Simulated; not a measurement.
# Te2Gd2Na2, a composed functional: a self-consistent calculation at fixed positions

Program: an electronic-structure code (development build), plane waves with its own PAW datasets. The cell is a known structure type with other elements put in, at an estimated volume. It was generated, and needn't be a real material.

## Input

Lengths are in Å, energies in eV and positions fractional. Keys for the starting density, mixing and convergence are left out.

```yaml
crystal:
  lattice:
    - [4.80450216, 0.0, 0.0]
    - [-2.40225058, 4.16082278, 0.0]
    - [0.0, 0.0, 8.92414913]
  atoms:
    - { symbol: Te, position: [0.3333, 0.6667, 0.75] }
    - { symbol: Te, position: [0.6666, 0.3333, 0.25] }
    - { symbol: Gd, position: [0.3333, 0.6667, 0.25] }
    - { symbol: Gd, position: [0.6666, 0.3333, 0.75] }
    - { symbol: Na, position: [0.0, 0.0, 0.0] }
    - { symbol: Na, position: [0.0, 0.0, 0.5] }
kpoints:
  mp_grid: { grid: [4, 4, 2], shift: [0.0, 0.0, 0.5] }
magnetization:
  spin_polarized: false
scf:
  occupations: { method: gaussian, width: 0.0286 }
  lower_state_search: "off"
hamiltonian:
  pseudopotentials: { kind: paw }
  xc: { exchange: { b88: 0.7, slater: 0.3 }, correlation: pbe }
basis:
  ecutwfc: 420
```

## Result

- Free energy: -35345.0215 eV per cell, -5890.8369 eV per atom (its zero depends on the PAW datasets)
- Energy extrapolated to zero smearing: -35344.9827 eV per cell
- Valence electrons: 86
- k-points at the start of the run: 7
- Spin: not polarised

Electrons near each atom are the smooth valence density's integral over a sphere (radii in Å: Te 1.40, Gd 1.40, Na 1.40). The spheres may overlap, only waves up to 11 Å⁻¹ are summed, and the values aren't ionic charges.

| Atom | Electrons |
|---|---|
| Te 1 | 14.35 |
| Te 2 | 14.35 |
| Gd 3 | 16.08 |
| Gd 4 | 16.08 |
| Na 5 | 8.29 |
| Na 6 | 8.29 |

Long-wave Fourier components of the smooth valence density, as its integral over the cell times exp(-iG·r), in electrons:

| h k l | d, Å | Re | Im |
|---|---|---|---|
| 0 0 2 | 4.462 | -36.9 | 0.00 |
| 0 1 0 | 4.161 | -10.2 | 0.00 |
| 1 0 0 | 4.161 | -10.2 | -0.01 |
| 1 -1 0 | 4.161 | -10.2 | -0.01 |
| 0 1 1 | 3.771 | 2.12 | 0.00 |
| 0 1 -1 | 3.771 | -2.12 | 0.00 |
| 1 0 1 | 3.771 | -2.12 | 0.00 |
| 1 0 -1 | 3.771 | 2.12 | 0.00 |
| 1 -1 1 | 3.771 | 2.12 | 0.00 |
| 1 -1 -1 | 3.771 | -2.12 | 0.00 |
| 0 1 2 | 3.043 | 33.6 | 0.00 |
| 0 1 -2 | 3.043 | 33.6 | 0.00 |
| 1 0 2 | 3.043 | 33.6 | 0.01 |
| 1 0 -2 | 3.043 | 33.6 | 0.01 |

This state isn't known to be the ground state.
